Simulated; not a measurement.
# V4Co4Si4, r2SCAN: a self-consistent calculation at fixed positions

Program: an electronic-structure code (development build), plane waves with its own PAW datasets. The cell is strained, with displaced atoms. It was generated, and needn't be a real material.

## Input

Lengths are in Å, energies in eV and positions fractional. Keys for the starting density, mixing and convergence are left out.

```yaml
crystal:
  lattice:
    - [5.952961, 0.097529, -0.042133]
    - [0.058915, 3.561524, -0.001709]
    - [-0.048519, -0.003259, 6.807338]
  atoms:
    - { symbol: V, position: [0.03976, 0.269117, 0.826123] }
    - { symbol: V, position: [0.47486, 0.746399, 0.323844] }
    - { symbol: V, position: [0.531853, 0.254301, 0.66913] }
    - { symbol: V, position: [0.980896, 0.772059, 0.177995] }
    - { symbol: Co, position: [0.139195, 0.262666, 0.436849] }
    - { symbol: Co, position: [0.343628, 0.74151, 0.949985] }
    - { symbol: Co, position: [0.643018, 0.241191, 0.05701] }
    - { symbol: Co, position: [0.854907, 0.761772, 0.551453] }
    - { symbol: Si, position: [0.263527, 0.261574, 0.135263] }
    - { symbol: Si, position: [0.231647, 0.753826, 0.62245] }
    - { symbol: Si, position: [0.75557, 0.242951, 0.374321] }
    - { symbol: Si, position: [0.736647, 0.727039, 0.873322] }
kpoints:
  mp_grid: { grid: [3, 5, 3], shift: [0.5, 0.5, 0.0] }
magnetization:
  spin_polarized: false
scf:
  occupations: { method: fermi_dirac, width: 0.0217 }
  lower_state_search: "off"
hamiltonian:
  pseudopotentials: { kind: paw }
  xc: r2scan
basis:
  ecutwfc: 500
```

## Result

- Free energy: -34756.6886 eV per cell, -2896.3907 eV per atom (its zero depends on the PAW datasets)
- Energy extrapolated to zero smearing: -34756.6853 eV per cell
- Valence electrons: 136
- k-points at the start of the run: 23
- Spin: not polarised

Electrons near each atom are the smooth valence density's integral over a sphere (radii in Å: V 1.40, Co 1.39, Si 1.40). The spheres may overlap, only waves up to 11 Å⁻¹ are summed, and the values aren't ionic charges.

| Atom | Electrons |
|---|---|
| V 1 | 12.31 |
| V 2 | 12.39 |
| V 3 | 12.30 |
| V 4 | 12.37 |
| Co 5 | 17.45 |
| Co 6 | 17.35 |
| Co 7 | 17.35 |
| Co 8 | 17.42 |
| Si 9 | 4.35 |
| Si 10 | 4.16 |
| Si 11 | 4.30 |
| Si 12 | 4.08 |

Long-wave Fourier components of the smooth valence density, as the integral over the cell of the density times exp(-iG·r), in electrons:

| h k l | d, Å | Re | Im |
|---|---|---|---|
| 0 0 1 | 6.807 | -0.36 | -2.31 |
| 1 0 0 | 5.950 | 1.07 | -1.38 |
| 1 0 -1 | 4.512 | -15.1 | -2.29 |
| 1 0 1 | 4.449 | -15.6 | -2.32 |
| 0 1 0 | 3.560 | -0.62 | -0.04 |
| 0 0 2 | 3.403 | 20.0 | 0.40 |
| 0 1 -1 | 3.155 | -9.21 | 1.89 |
| 0 1 1 | 3.154 | 9.27 | -1.90 |
| 1 1 0 | 3.100 | 1.20 | 3.73 |
| 1 -1 0 | 3.012 | -0.21 | 2.26 |
| 2 0 0 | 2.975 | 13.4 | -3.71 |
| 1 0 -2 | 2.973 | -26.4 | -1.82 |
| 1 0 2 | 2.936 | 25.8 | 3.19 |
| 1 1 -1 | 2.830 | 31.5 | 1.49 |

This state isn't known to be the ground state. Spin polarisation was switched off, and a magnetic state may lie much lower.
